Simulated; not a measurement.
# Ba2Ti2O6, PBE +U: a self-consistent calculation at fixed positions

Program: an electronic-structure code (development build), plane waves with its own PAW datasets. The cell matches entry 1542140 of the Crystallography Open Database, at 1.029 times its volume per atom.

## Input

Lengths are in Å, energies in eV and positions fractional. Keys for the starting density, mixing and convergence are left out.

```yaml
crystal:
  lattice:
    - [4.03380081, 4.03380081, 0.0]
    - [4.03380081, -4.03380081, 0.0]
    - [0.0, 0.0, 4.03380081]
  atoms:
    - { symbol: Ba, position: [0.0, 0.0, 0.0] }
    - { symbol: Ba, position: [0.5, 0.5, 0.0] }
    - { symbol: Ti, position: [0.0, 0.5, 0.5] }
    - { symbol: Ti, position: [0.5, 0.0, 0.5] }
    - { symbol: O, position: [0.25, 0.75, 0.5] }
    - { symbol: O, position: [0.75, 0.25, 0.5] }
    - { symbol: O, position: [0.25, 0.25, 0.5] }
    - { symbol: O, position: [0.75, 0.75, 0.5] }
    - { symbol: O, position: [0.0, 0.5, 0.0] }
    - { symbol: O, position: [0.5, 0.0, 0.0] }
kpoints:
  mp_grid: { grid: [3, 3, 5], shift: [0.5, 0.5, 0.0] }
magnetization:
  spin_polarized: true
scf:
  occupations: { method: fermi_dirac, width: 0.0163 }
hamiltonian:
  pseudopotentials: { kind: paw }
  xc: pbe
  hubbard:
    projectors: all-electron-ortho-atomic
    sites: [{ species: Ti, l: d, u_eff: 6.63 }]
basis:
  ecutwfc: 420
```

## Result

- Free energy: -20307.9252 eV per cell, -2030.7925 eV per atom (its zero depends on the PAW datasets)
- Energy extrapolated to zero smearing: -20307.9252 eV per cell
- Valence electrons: 80
- k-points at the start of the run: 9
- Spin: collinear, with every site's spin moment under 0.01 μB

Electrons near each atom are the smooth valence density's integral over a sphere (radii in Å: Ba 1.40, Ti 1.40, O 0.95). The spheres may overlap, only waves up to 11 Å⁻¹ are summed, and the values aren't ionic charges.

| Atom | Electrons |
|---|---|
| Ba 1 | 7.45 |
| Ba 2 | 7.45 |
| Ti 3 | 11.39 |
| Ti 4 | 11.39 |
| O 5 | 5.73 |
| O 6 | 5.73 |
| O 7 | 5.73 |
| O 8 | 5.73 |
| O 9 | 5.73 |
| O 10 | 5.73 |

Long-wave Fourier components of the smooth valence density, as its integral over the cell times exp(-iG·r), in electrons:

| h k l | d, Å | Re | Im |
|---|---|---|---|
| 0 0 1 | 4.034 | -16.8 | 0.00 |
| 1 1 0 | 4.034 | -16.8 | 0.00 |
| 1 -1 0 | 4.034 | -16.8 | 0.00 |
| 0 2 0 | 2.852 | 10.9 | 0.00 |
| 1 1 1 | 2.852 | 10.9 | 0.00 |
| 1 1 -1 | 2.852 | 10.9 | 0.00 |
| 1 -1 1 | 2.852 | 10.9 | 0.00 |
| 1 -1 -1 | 2.852 | 10.9 | 0.00 |
| 2 0 0 | 2.852 | 10.9 | 0.00 |
| 0 2 1 | 2.329 | 14.5 | 0.00 |
| 0 2 -1 | 2.329 | 14.5 | 0.00 |
| 2 0 1 | 2.329 | 14.5 | 0.00 |
| 2 0 -1 | 2.329 | 14.5 | 0.00 |
| 0 0 2 | 2.017 | 30.0 | 0.00 |

This state isn't known to be the ground state.
